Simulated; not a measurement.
# K2As2Sn2, a composed functional: a self-consistent calculation at fixed positions

Program: an electronic-structure code (development build), plane waves with its own PAW datasets. The cell is strained, with displaced atoms. It was generated, and needn't be a real material.

## Input

Lengths are in Å, energies in eV and positions fractional. Keys for the starting density, mixing and convergence are left out.

```yaml
crystal:
  lattice:
    - [4.122023, -0.080025, -0.05517]
    - [-2.130316, 3.65908, 0.054787]
    - [-0.172709, 0.09833, 13.487767]
  atoms:
    - { symbol: K, position: [0.386208, 0.593792, 0.99292] }
    - { symbol: K, position: [0.643418, 0.326215, 0.494782] }
    - { symbol: As, position: [0.319081, 0.653634, 0.689324] }
    - { symbol: As, position: [0.672882, 0.284519, 0.17093] }
    - { symbol: Sn, position: [0.997314, 0.991128, 0.294912] }
    - { symbol: Sn, position: [0.9623, 0.934013, 0.791284] }
kpoints:
  mp_grid: { grid: [5, 5, 2], shift: [0.5, 0.5, 0.5] }
magnetization:
  spin_polarized: false
scf:
  occupations: { method: fermi_dirac, width: 0.1245 }
  lower_state_search: "off"
hamiltonian:
  pseudopotentials: { kind: paw }
  xc: { exchange: { slater: 0.8, rpbe: 0.2 }, correlation: pbe }
basis:
  ecutwfc: 420
```

## Result

- Free energy: -24232.0602 eV per cell, -4038.6767 eV per atom (its zero depends on the PAW datasets)
- Energy extrapolated to zero smearing: -24232.0387 eV per cell
- Valence electrons: 76
- k-points at the start of the run: 25
- Spin: not polarised

Electrons near each atom are the smooth valence density's integral over a sphere (radii in Å: K 1.40, As 1.40, Sn 1.40). The spheres may overlap, only waves up to 11 Å⁻¹ are summed, and the values aren't ionic charges.

| Atom | Electrons |
|---|---|
| K 1 | 7.83 |
| K 2 | 7.82 |
| As 3 | 13.94 |
| As 4 | 13.81 |
| Sn 5 | 12.09 |
| Sn 6 | 12.19 |

Long-wave Fourier components of the smooth valence density, as the integral over the cell of the density times exp(-iG·r), in electrons:

| h k l | d, Å | Re | Im |
|---|---|---|---|
| 0 0 1 | 13.483 | 1.25 | 0.90 |
| 0 0 2 | 6.742 | -23.2 | -7.14 |
| 0 0 3 | 4.494 | -0.61 | -4.36 |
| 1 -1 0 | 3.640 | 3.56 | 0.72 |
| 0 1 0 | 3.617 | 1.66 | 0.69 |
| 1 -1 -1 | 3.541 | 16.1 | 1.15 |
| 1 0 0 | 3.522 | 0.53 | 2.74 |
| 0 1 1 | 3.506 | -22.5 | -4.00 |
| 1 -1 1 | 3.488 | -12.6 | 5.71 |
| 0 1 -1 | 3.481 | 19.9 | 5.03 |
| 1 0 -1 | 3.420 | -17.8 | 0.75 |
| 1 0 1 | 3.395 | 14.3 | 0.68 |
| 0 0 4 | 3.371 | 15.1 | 6.61 |
| 1 -1 -2 | 3.243 | -8.59 | -20.4 |

This state isn't known to be the ground state.
